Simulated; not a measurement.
# LiMg2As2, r2SCAN: a self-consistent calculation at fixed positions

Program: an electronic-structure code (development build), plane waves with its own PAW datasets. The cell is a known structure type with other elements put in, at an estimated volume. It was generated, and needn't be a real material.

## Input

Lengths are in Å, energies in eV and positions fractional. Keys for the starting density, mixing and convergence are left out.

```yaml
crystal:
  lattice:
    - [2.07194, 3.588706, 0.0]
    - [-2.07194, 3.588706, 0.0]
    - [0.0, 0.0, 6.807804]
  atoms:
    - { symbol: Li, position: [0.0, 0.0, 0.0] }
    - { symbol: Mg, position: [0.3333, 0.3334, 0.6342] }
    - { symbol: Mg, position: [0.6667, 0.6666, 0.3658] }
    - { symbol: As, position: [0.3333, 0.3334, 0.2507] }
    - { symbol: As, position: [0.6667, 0.6666, 0.7493] }
kpoints:
  mp_grid: { grid: [5, 5, 3], shift: [0.0, 0.0, 0.5] }
magnetization:
  spin_polarized: false
scf:
  occupations: { method: fermi_dirac }
  lower_state_search: "off"
hamiltonian:
  pseudopotentials: { kind: paw }
  xc: r2scan
basis:
  ecutwfc: 500
```

## Result

- Free energy: -13789.8410 eV per cell, -2757.9682 eV per atom (its zero depends on the PAW datasets)
- Energy extrapolated to zero smearing: -13789.7949 eV per cell
- Valence electrons: 53
- k-points at the start of the run: 24
- Spin: not polarised

Electrons near each atom are the smooth valence density's integral over a sphere (radii in Å: Li 1.40, Mg 1.40, As 1.40). The spheres may overlap, only waves up to 11 Å⁻¹ are summed, and the values aren't ionic charges.

| Atom | Electrons |
|---|---|
| Li 1 | 2.45 |
| Mg 2 | 9.22 |
| Mg 3 | 9.22 |
| As 4 | 14.24 |
| As 5 | 14.24 |

Long-wave Fourier components of the smooth valence density, as its integral over the cell times exp(-iG·r), in electrons:

| h k l | d, Å | Re | Im |
|---|---|---|---|
| 0 0 1 | 6.808 | -9.63 | 0.00 |
| 1 0 0 | 3.589 | -16.9 | 0.00 |
| 1 1 0 | 3.589 | -16.9 | 0.00 |
| 0 1 0 | 3.589 | -16.9 | 0.00 |
| 0 0 2 | 3.404 | -21.7 | 0.00 |
| 1 0 1 | 3.175 | -2.06 | 0.00 |
| 1 0 -1 | 3.175 | 15.6 | 0.00 |
| 1 1 1 | 3.175 | 15.6 | 0.00 |
| 1 1 -1 | 3.175 | -2.06 | 0.00 |
| 0 1 1 | 3.175 | -2.05 | 0.00 |
| 0 1 -1 | 3.175 | 15.6 | 0.00 |
| 1 0 2 | 2.470 | 0.10 | 0.00 |
| 1 0 -2 | 2.470 | 22.0 | 0.00 |
| 1 1 2 | 2.470 | 22.0 | 0.00 |

This state isn't known to be the ground state.
